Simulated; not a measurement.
# Bi2CaC2O8Zn, revPBE: a self-consistent calculation at fixed positions

Program: an electronic-structure code (development build), plane waves with its own PAW datasets. The cell is a crystal's, with a point defect. It was generated, and needn't be a real material.

## Input

Lengths are in Å, energies in eV and positions fractional. Keys for the starting density, mixing and convergence are left out.

```yaml
crystal:
  lattice:
    - [-0.039711, 3.913871, 0.048357]
    - [3.914911, -0.039698, 0.011302]
    - [1.905058, 1.797903, -10.974672]
  atoms:
    - { symbol: Bi, position: [0.687845, 0.692529, 0.618705] }
    - { symbol: Bi, position: [0.305002, 0.313591, 0.379491] }
    - { symbol: Ca, position: [0.507512, 0.503334, 0.998701] }
    - { symbol: C, position: [0.915348, 0.905835, 0.180287] }
    - { symbol: C, position: [0.086434, 0.091384, 0.822128] }
    - { symbol: O, position: [0.254624, 0.756111, 0.485181] }
    - { symbol: O, position: [0.742109, 0.246853, 0.513876] }
    - { symbol: O, position: [0.643465, 0.936538, 0.126904] }
    - { symbol: O, position: [0.231568, 0.936193, 0.121831] }
    - { symbol: O, position: [0.352071, 0.06258, 0.877336] }
    - { symbol: O, position: [0.764381, 0.059392, 0.876779] }
    - { symbol: O, position: [0.85104, 0.84963, 0.301206] }
    - { symbol: O, position: [0.154404, 0.154938, 0.700476] }
    - { symbol: Zn, position: [0.148288, 0.596764, 0.779294] }
kpoints:
  mp_grid: { grid: [5, 5, 2], shift: [0.5, 0.0, 0.0] }
magnetization:
  spin_polarized: false
scf:
  occupations: { method: fermi_dirac }
  lower_state_search: "off"
hamiltonian:
  pseudopotentials: { kind: paw }
  xc: revpbe
total_charge: 2
basis:
  ecutwfc: 420
```

## Result

- Free energy: -35019.8292 eV per cell, -2501.4164 eV per atom (its zero depends on the PAW datasets)
- Energy extrapolated to zero smearing: -35019.7949 eV per cell
- Valence electrons: 106
- k-points at the start of the run: 26
- Spin: not polarised

Electrons near each atom are the smooth valence density's integral over a sphere (radii in Å: Bi 1.40, Ca 1.40, C 1.06, O 0.95, Zn 1.40). The spheres may overlap, only waves up to 11 Å⁻¹ are summed, and the values aren't ionic charges.

| Atom | Electrons |
|---|---|
| Bi 1 | 12.62 |
| Bi 2 | 12.42 |
| Ca 3 | 8.34 |
| C 4 | 5.64 |
| C 5 | 5.88 |
| O 6 | 5.56 |
| O 7 | 5.57 |
| O 8 | 5.93 |
| O 9 | 5.90 |
| O 10 | 5.98 |
| O 11 | 5.93 |
| O 12 | 5.82 |
| O 13 | 5.86 |
| Zn 14 | 11.75 |

Long-wave Fourier components of the smooth valence density, as its integral over the cell times exp(-iG·r), in electrons:

| h k l | d, Å | Re | Im |
|---|---|---|---|
| 0 0 1 | 11.002 | -4.56 | 11.2 |
| 0 0 2 | 5.501 | -1.79 | 4.22 |
| 1 0 0 | 3.869 | -3.25 | -7.56 |
| 0 1 0 | 3.858 | 7.39 | 5.88 |
| 0 1 1 | 3.850 | 9.29 | -6.59 |
| 1 0 1 | 3.835 | -0.61 | 3.87 |
| 0 0 3 | 3.667 | -6.13 | -7.37 |
| 1 0 -1 | 3.489 | -6.76 | -6.11 |
| 0 1 -1 | 3.462 | 10.2 | 8.24 |
| 0 1 2 | 3.444 | 11.5 | -7.37 |
| 1 0 2 | 3.417 | -2.79 | 9.40 |
| 1 0 -2 | 2.961 | -31.2 | 4.23 |
| 0 1 -2 | 2.934 | -19.9 | -1.61 |
| 0 1 3 | 2.916 | -20.1 | 3.47 |

This state isn't known to be the ground state.
